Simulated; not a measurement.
# Mo2As4, PBE: a self-consistent calculation at fixed positions

Program: an electronic-structure code (development build), plane waves with its own PAW datasets. The cell is strained, with displaced atoms. It was generated, and needn't be a real material.

## Input

Lengths are in Å, energies in eV and positions fractional. Keys for the starting density, mixing and convergence are left out.

```yaml
crystal:
  lattice:
    - [-0.01194, 3.330762, 0.048878]
    - [4.573574, -1.681783, 0.029836]
    - [-0.842726, 1.568454, -6.742303]
  atoms:
    - { symbol: Mo, position: [0.850843, 0.436783, 0.723741] }
    - { symbol: Mo, position: [0.115373, 0.605231, 0.301866] }
    - { symbol: As, position: [0.164216, 0.232987, 0.975444] }
    - { symbol: As, position: [0.887751, 0.751852, 0.032097] }
    - { symbol: As, position: [0.596122, 0.808548, 0.593295] }
    - { symbol: As, position: [0.383593, 0.209808, 0.376907] }
kpoints:
  mp_grid: { grid: [6, 4, 3], shift: [0.0, 0.5, 0.5] }
magnetization:
  spin_polarized: false
scf:
  occupations: { method: fermi_dirac }
  lower_state_search: "off"
hamiltonian:
  pseudopotentials: { kind: paw }
  xc: pbe
basis:
  ecutwfc: 420
```

## Result

- Free energy: -29337.1991 eV per cell, -4889.5332 eV per atom (its zero depends on the PAW datasets)
- Energy extrapolated to zero smearing: -29337.1544 eV per cell
- Valence electrons: 88
- k-points at the start of the run: 36
- Spin: not polarised

Electrons near each atom are the smooth valence density's integral over a sphere (radii in Å: Mo 1.40, As 1.40). The spheres may overlap, only waves up to 11 Å⁻¹ are summed, and the values aren't ionic charges.

| Atom | Electrons |
|---|---|
| Mo 1 | 12.75 |
| Mo 2 | 12.85 |
| As 3 | 14.31 |
| As 4 | 14.49 |
| As 5 | 14.21 |
| As 6 | 14.16 |

Long-wave Fourier components of the smooth valence density, as its integral over the cell times exp(-iG·r), in electrons:

| h k l | d, Å | Re | Im |
|---|---|---|---|
| 0 0 1 | 6.754 | -0.22 | -2.11 |
| 0 1 0 | 4.526 | -9.18 | 2.06 |
| 0 1 -1 | 4.019 | 0.09 | -1.21 |
| 0 1 1 | 3.546 | -1.07 | -3.17 |
| 0 0 2 | 3.377 | 9.51 | 2.36 |
| 1 0 0 | 3.085 | 7.73 | -2.01 |
| 1 -1 1 | 3.067 | 4.52 | -5.66 |
| 1 -1 0 | 3.042 | 8.31 | -6.07 |
| 1 0 1 | 2.986 | 6.03 | -2.53 |
| 0 1 -2 | 2.900 | -7.40 | 4.06 |
| 1 0 -1 | 2.655 | 34.8 | -0.39 |
| 1 -1 2 | 2.596 | 35.7 | 3.63 |
| 1 -1 -1 | 2.551 | 20.6 | -3.09 |
| 0 1 2 | 2.547 | 31.1 | 0.31 |

This state isn't known to be the ground state.
